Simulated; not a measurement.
# O10Fe4Na2, PBE +U: a self-consistent calculation at fixed positions

Program: an electronic-structure code (development build), plane waves with its own PAW datasets. The cell is a known structure type with other elements put in, at an estimated volume. It was generated, and needn't be a real material.

## Input

Lengths are in Å, energies in eV and positions fractional. Keys for the starting density, mixing and convergence are left out.

```yaml
crystal:
  lattice:
    - [11.00269549, 0.0, 0.0]
    - [0.0, 3.51501265, 0.0]
    - [0.0, 0.0, 4.62623259]
  atoms:
    - { symbol: O, position: [0.42595, 0.75, 0.50381] }
    - { symbol: O, position: [0.07405, 0.75, 0.50381] }
    - { symbol: O, position: [0.92595, 0.25, 0.49619] }
    - { symbol: O, position: [0.57405, 0.25, 0.49619] }
    - { symbol: O, position: [0.25, 0.25, 0.5111] }
    - { symbol: O, position: [0.75, 0.75, 0.4889] }
    - { symbol: Fe, position: [0.40212, 0.25, 0.39067], spin: 4.0 }
    - { symbol: Fe, position: [0.09788, 0.25, 0.39067], spin: 4.0 }
    - { symbol: Fe, position: [0.90212, 0.75, 0.60933], spin: -4.0 }
    - { symbol: Fe, position: [0.59788, 0.75, 0.60933], spin: -4.0 }
    - { symbol: Na, position: [0.25, 0.75, 0.85362] }
    - { symbol: Na, position: [0.75, 0.25, 0.14638] }
    - { symbol: O, position: [0.38565, 0.25, 0.0541] }
    - { symbol: O, position: [0.11435, 0.25, 0.0541] }
    - { symbol: O, position: [0.88565, 0.75, 0.9459] }
    - { symbol: O, position: [0.61435, 0.75, 0.9459] }
kpoints:
  mp_grid: { grid: [2, 5, 4], shift: [0.0, 0.0, 0.5] }
magnetization:
  spin_polarized: true
scf:
  occupations: { method: gaussian, width: 0.2979 }
hamiltonian:
  pseudopotentials: { kind: paw }
  xc: pbe
  hubbard:
    projectors: all-electron-ortho-atomic
    sites: [{ species: Fe, l: d, u_eff: 2.69 }]
basis:
  ecutwfc: 420
```

## Result

- Free energy: -26553.4579 eV per cell, -1659.5911 eV per atom (its zero depends on the PAW datasets)
- Energy extrapolated to zero smearing: -26553.3760 eV per cell
- Valence electrons: 142
- k-points at the start of the run: 20 (the crystal's symmetry wasn't imposed)
- Spin: collinear
- Total spin moment of the cell: about 0.0 μB

Electrons near each atom are the smooth valence density's integral over a sphere (radii in Å: O 0.95, Fe 1.40, Na 1.40). The spheres may overlap, only waves up to 11 Å⁻¹ are summed, and the values aren't ionic charges. The spin moments are the program's own, from other spheres that don't overlap.

| Atom | Electrons | Spin moment, μB |
|---|---|---|
| O 1 | 5.73 | 0.01 |
| O 2 | 5.72 | -0.03 |
| O 3 | 5.72 | 0.03 |
| O 4 | 5.73 | -0.01 |
| O 5 | 5.74 | 0.08 |
| O 6 | 5.74 | -0.08 |
| Fe 7 | 17.92 | 2.13 |
| Fe 8 | 17.98 | 1.36 |
| Fe 9 | 17.98 | -1.36 |
| Fe 10 | 17.92 | -2.13 |
| Na 11 | 8.38 | 0.01 |
| Na 12 | 8.38 | -0.01 |
| O 13 | 5.72 | 0.28 |
| O 14 | 5.71 | 0.24 |
| O 15 | 5.71 | -0.24 |
| O 16 | 5.72 | -0.28 |

Long-wave Fourier components of the smooth valence density, as its integral over the cell times exp(-iG·r), in electrons:

| h k l | d, Å | Re | Im |
|---|---|---|---|
| 1 0 0 | 11.003 | 0.03 | 0.00 |
| 2 0 0 | 5.501 | 7.90 | 0.00 |
| 0 0 1 | 4.626 | -43.9 | 0.00 |
| 1 0 1 | 4.265 | -10.9 | 0.00 |
| 1 0 -1 | 4.265 | 10.8 | 0.00 |
| 2 0 1 | 3.541 | -20.5 | 0.00 |
| 2 0 -1 | 3.541 | -20.4 | 0.00 |
| 1 1 0 | 3.348 | -26.8 | 0.00 |
| 1 -1 0 | 3.348 | 26.8 | 0.00 |
| 2 1 0 | 2.962 | -0.03 | 0.00 |
| 2 -1 0 | 2.962 | 0.03 | 0.00 |
| 3 0 1 | 2.874 | -42.4 | 0.00 |
| 3 0 -1 | 2.874 | 42.4 | 0.00 |
| 0 1 1 | 2.799 | -43.4 | 0.00 |

This state isn't known to be the ground state.
